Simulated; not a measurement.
# Os4S8, r2SCAN: a self-consistent calculation at fixed positions

Program: an electronic-structure code (development build), plane waves with its own PAW datasets. The cell is a crystal's, with a point defect. It was generated, and needn't be a real material.

## Input

Lengths are in Å, energies in eV and positions fractional. Keys for the starting density, mixing and convergence are left out.

```yaml
crystal:
  lattice:
    - [5.535374, 0.069279, 0.033321]
    - [0.069279, 5.857875, -0.047069]
    - [0.033321, -0.047069, 5.678549]
  atoms:
    - { symbol: Os, position: [0.995501, 0.999158, 0.997605] }
    - { symbol: Os, position: [0.481585, 0.985528, 0.484366] }
    - { symbol: S, position: [0.502326, 0.494771, 0.99438] }
    - { symbol: Os, position: [0.001713, 0.493261, 0.507475] }
    - { symbol: S, position: [0.383958, 0.368737, 0.369158] }
    - { symbol: S, position: [0.128593, 0.627898, 0.880679] }
    - { symbol: S, position: [0.862095, 0.128414, 0.62715] }
    - { symbol: S, position: [0.619773, 0.882454, 0.124028] }
    - { symbol: Os, position: [0.635486, 0.621748, 0.622998] }
    - { symbol: S, position: [0.889326, 0.377546, 0.119763] }
    - { symbol: S, position: [0.12115, 0.881166, 0.373823] }
    - { symbol: S, position: [0.36889, 0.127896, 0.862965] }
kpoints:
  mp_grid: { grid: [3, 3, 3], shift: [0.0, 0.5, 0.5] }
magnetization:
  spin_polarized: false
scf:
  occupations: { method: fermi_dirac, width: 0.1096 }
  lower_state_search: "off"
hamiltonian:
  pseudopotentials: { kind: paw }
  xc: r2scan
basis:
  ecutwfc: 500
```

## Result

- Free energy: -52834.0425 eV per cell, -4402.8369 eV per atom (its zero depends on the PAW datasets)
- Energy extrapolated to zero smearing: -52833.9382 eV per cell
- Valence electrons: 112
- k-points at the start of the run: 14
- Spin: not polarised

Electrons near each atom are the smooth valence density's integral over a sphere (radii in Å: Os 1.40, S 1.32). The spheres may overlap, only waves up to 11 Å⁻¹ are summed, and the values aren't ionic charges.

| Atom | Electrons |
|---|---|
| Os 1 | 15.23 |
| Os 2 | 15.45 |
| S 3 | 5.55 |
| Os 4 | 15.37 |
| S 5 | 5.61 |
| S 6 | 5.56 |
| S 7 | 5.57 |
| S 8 | 5.61 |
| Os 9 | 15.20 |
| S 10 | 5.52 |
| S 11 | 5.69 |
| S 12 | 5.53 |

Long-wave Fourier components of the smooth valence density, as the integral over the cell of the density times exp(-iG·r), in electrons:

| h k l | d, Å | Re | Im |
|---|---|---|---|
| 0 1 0 | 5.856 | 2.77 | 6.17 |
| 0 0 1 | 5.678 | -14.9 | 5.88 |
| 1 0 0 | 5.534 | 3.13 | 5.43 |
| 0 1 -1 | 4.110 | 15.3 | 1.32 |
| 1 1 0 | 4.072 | -8.35 | -10.0 |
| 0 1 1 | 4.043 | 8.22 | -9.84 |
| 1 0 1 | 3.987 | 7.35 | -4.97 |
| 1 -1 0 | 3.974 | -0.29 | -0.68 |
| 1 0 -1 | 3.939 | 16.2 | -1.10 |
| 1 1 -1 | 3.313 | 19.6 | 7.25 |
| 1 1 1 | 3.305 | 29.3 | 8.30 |
| 1 -1 1 | 3.287 | 19.8 | 6.42 |
| 1 -1 -1 | 3.225 | 18.4 | -4.37 |
| 0 2 0 | 2.928 | 29.3 | -3.75 |

This state isn't known to be the ground state.
